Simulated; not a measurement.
# Yb6Mg7, revPBE: a self-consistent calculation at fixed positions

Program: an electronic-structure code (development build), plane waves with its own PAW datasets. The system is an isolated atom, molecule or cluster in a periodic box.

## Input

Lengths are in Å, energies in eV and positions fractional. Keys for the starting density, mixing and convergence are left out.

```yaml
crystal:
  lattice:
    - [16.130775, 0.0, 0.0]
    - [0.0, 16.668346, 0.0]
    - [0.0, 0.0, 16.171167]
  atoms:
    - { symbol: Yb, position: [0.688155926, 0.57311433, 0.582674419] }
    - { symbol: Mg, position: [0.501729746, 0.501672735, 0.50394148] }
    - { symbol: Mg, position: [0.605735976, 0.381611762, 0.598136787] }
    - { symbol: Mg, position: [0.506015535, 0.508427971, 0.688934857] }
    - { symbol: Yb, position: [0.686946691, 0.441033719, 0.40139772] }
    - { symbol: Yb, position: [0.387201019, 0.348181088, 0.607599249] }
    - { symbol: Yb, position: [0.505472833, 0.301786776, 0.414981441] }
    - { symbol: Mg, position: [0.49366054, 0.492673442, 0.311065143] }
    - { symbol: Yb, position: [0.492409552, 0.698213224, 0.587586073] }
    - { symbol: Yb, position: [0.311844074, 0.55874072, 0.601883758] }
    - { symbol: Mg, position: [0.391099674, 0.624180395, 0.404104443] }
    - { symbol: Mg, position: [0.579725719, 0.62720531, 0.396506479] }
    - { symbol: Mg, position: [0.341538997, 0.447557365, 0.414399368] }
kpoints:
  mp_grid: { grid: [1, 1, 1], shift: [0.0, 0.0, 0.0] }
magnetization:
  spin_polarized: false
scf:
  occupations: { method: fermi_dirac, width: 0.0383 }
  lower_state_search: "off"
hamiltonian:
  pseudopotentials: { kind: paw }
  xc: revpbe
basis:
  ecutwfc: 420
```

## Result

- Free energy: -96292.4169 eV per cell, -7407.1090 eV per atom (its zero depends on the PAW datasets)
- Energy extrapolated to zero smearing: -96292.3288 eV per cell
- Valence electrons: 214
- k-points at the start of the run: 1
- Spin: not polarised

Electrons near each atom are the smooth valence density's integral over a sphere (radii in Å: Yb 1.40, Mg 1.40). The spheres may overlap, only waves up to 11 Å⁻¹ are summed, and the values aren't ionic charges.

| Atom | Electrons |
|---|---|
| Yb 1 | 21.97 |
| Mg 2 | 8.92 |
| Mg 3 | 8.79 |
| Mg 4 | 8.79 |
| Yb 5 | 21.97 |
| Yb 6 | 21.97 |
| Yb 7 | 21.97 |
| Mg 8 | 8.81 |
| Yb 9 | 21.97 |
| Yb 10 | 21.97 |
| Mg 11 | 8.80 |
| Mg 12 | 8.80 |
| Mg 13 | 8.79 |

Long-wave Fourier components of the smooth valence density, as its integral over the cell times exp(-iG·r), in electrons:

| h k l | d, Å | Re | Im |
|---|---|---|---|
| 0 1 0 | 16.668 | -154 | -4.50 |
| 0 0 1 | 16.171 | -167 | 16.5 |
| 1 0 0 | 16.131 | -151 | 2.50 |
| 0 1 1 | 11.607 | 101 | -7.90 |
| 0 1 -1 | 11.607 | 134 | 13.8 |
| 1 1 0 | 11.592 | 98.3 | -0.14 |
| 1 -1 0 | 11.592 | 103 | -11.8 |
| 1 0 1 | 11.420 | 132 | -11.8 |
| 1 0 -1 | 11.420 | 100 | 4.85 |
| 1 1 1 | 9.421 | -73.3 | -2.34 |
| 1 1 -1 | 9.421 | -72.2 | 5.47 |
| 1 -1 1 | 9.421 | -99.4 | 23.7 |
| 1 -1 -1 | 9.421 | -53.4 | -3.01 |
| 0 2 0 | 8.334 | 39.9 | -0.53 |

This state isn't known to be the ground state.
